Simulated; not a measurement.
# Sn4Y4Au4, r2SCAN: a self-consistent calculation at fixed positions

Program: an electronic-structure code (development build), plane waves with its own PAW datasets. The cell is strained, with displaced atoms. It was generated, and needn't be a real material.

## Input

Lengths are in Å, energies in eV and positions fractional. Keys for the starting density, mixing and convergence are left out.

```yaml
crystal:
  lattice:
    - [7.013914, 4.038914, -0.007905]
    - [-2.353754, 4.06625, 0.037215]
    - [2.294199, 4.100212, 7.236683]
  atoms:
    - { symbol: Sn, position: [0.122466, 0.739728, 0.463957] }
    - { symbol: Sn, position: [0.527518, 0.221875, 0.494126] }
    - { symbol: Sn, position: [0.128532, 0.544871, 0.972421] }
    - { symbol: Sn, position: [0.689703, 0.006842, 0.971069] }
    - { symbol: "Y", position: [0.380969, 0.31875, 0.279442] }
    - { symbol: "Y", position: [0.84369, 0.843323, 0.283091] }
    - { symbol: "Y", position: [0.124851, 0.051404, 0.779047] }
    - { symbol: "Y", position: [0.631416, 0.701971, 0.710256] }
    - { symbol: Au, position: [0.343135, 0.952089, 0.055497] }
    - { symbol: Au, position: [0.78068, 0.49385, 0.103188] }
    - { symbol: Au, position: [0.393726, 0.757221, 0.551835] }
    - { symbol: Au, position: [0.897516, 0.228552, 0.574814] }
kpoints:
  mp_grid: { grid: [3, 4, 3], shift: [0.0, 0.0, 0.5] }
magnetization:
  spin_polarized: false
scf:
  occupations: { method: fermi_dirac, width: 0.1477 }
  lower_state_search: "off"
hamiltonian:
  pseudopotentials: { kind: paw }
  xc: r2scan
basis:
  ecutwfc: 500
```

## Result

- Free energy: -92251.4793 eV per cell, -7687.6233 eV per atom (its zero depends on the PAW datasets)
- Energy extrapolated to zero smearing: -92251.3552 eV per cell
- Valence electrons: 176
- k-points at the start of the run: 19
- Spin: not polarised

Electrons near each atom are the smooth valence density's integral over a sphere (radii in Å: Sn 1.40, Y 1.40, Au 1.40). The spheres may overlap, only waves up to 11 Å⁻¹ are summed, and the values aren't ionic charges.

| Atom | Electrons |
|---|---|
| Sn 1 | 12.47 |
| Sn 2 | 12.89 |
| Sn 3 | 12.57 |
| Sn 4 | 12.47 |
| Y 5 | 9.04 |
| Y 6 | 8.86 |
| Y 7 | 9.09 |
| Y 8 | 8.89 |
| Au 9 | 17.92 |
| Au 10 | 18.18 |
| Au 11 | 18.37 |
| Au 12 | 17.95 |

Long-wave Fourier components of the smooth valence density, as the integral over the cell of the density times exp(-iG·r), in electrons:

| h k l | d, Å | Re | Im |
|---|---|---|---|
| 0 0 1 | 7.221 | -6.07 | -1.94 |
| 1 0 0 | 7.066 | -6.67 | -0.10 |
| 1 0 1 | 7.055 | 7.42 | 10.7 |
| 0 1 1 | 4.489 | -0.68 | 12.8 |
| 0 1 0 | 4.447 | 9.63 | 10.8 |
| 1 0 -1 | 4.141 | 1.20 | 1.81 |
| 1 0 2 | 4.134 | 6.23 | -3.61 |
| 1 -1 0 | 4.067 | -29.1 | -4.53 |
| 1 1 1 | 4.059 | -15.9 | 5.90 |
| 2 0 1 | 4.047 | -15.4 | -1.86 |
| 0 0 2 | 3.611 | 45.2 | -25.3 |
| 1 -1 -1 | 3.567 | 23.1 | -9.53 |
| 1 1 2 | 3.558 | -39.3 | -3.73 |
| 2 0 0 | 3.533 | -11.3 | 14.4 |

This state isn't known to be the ground state.
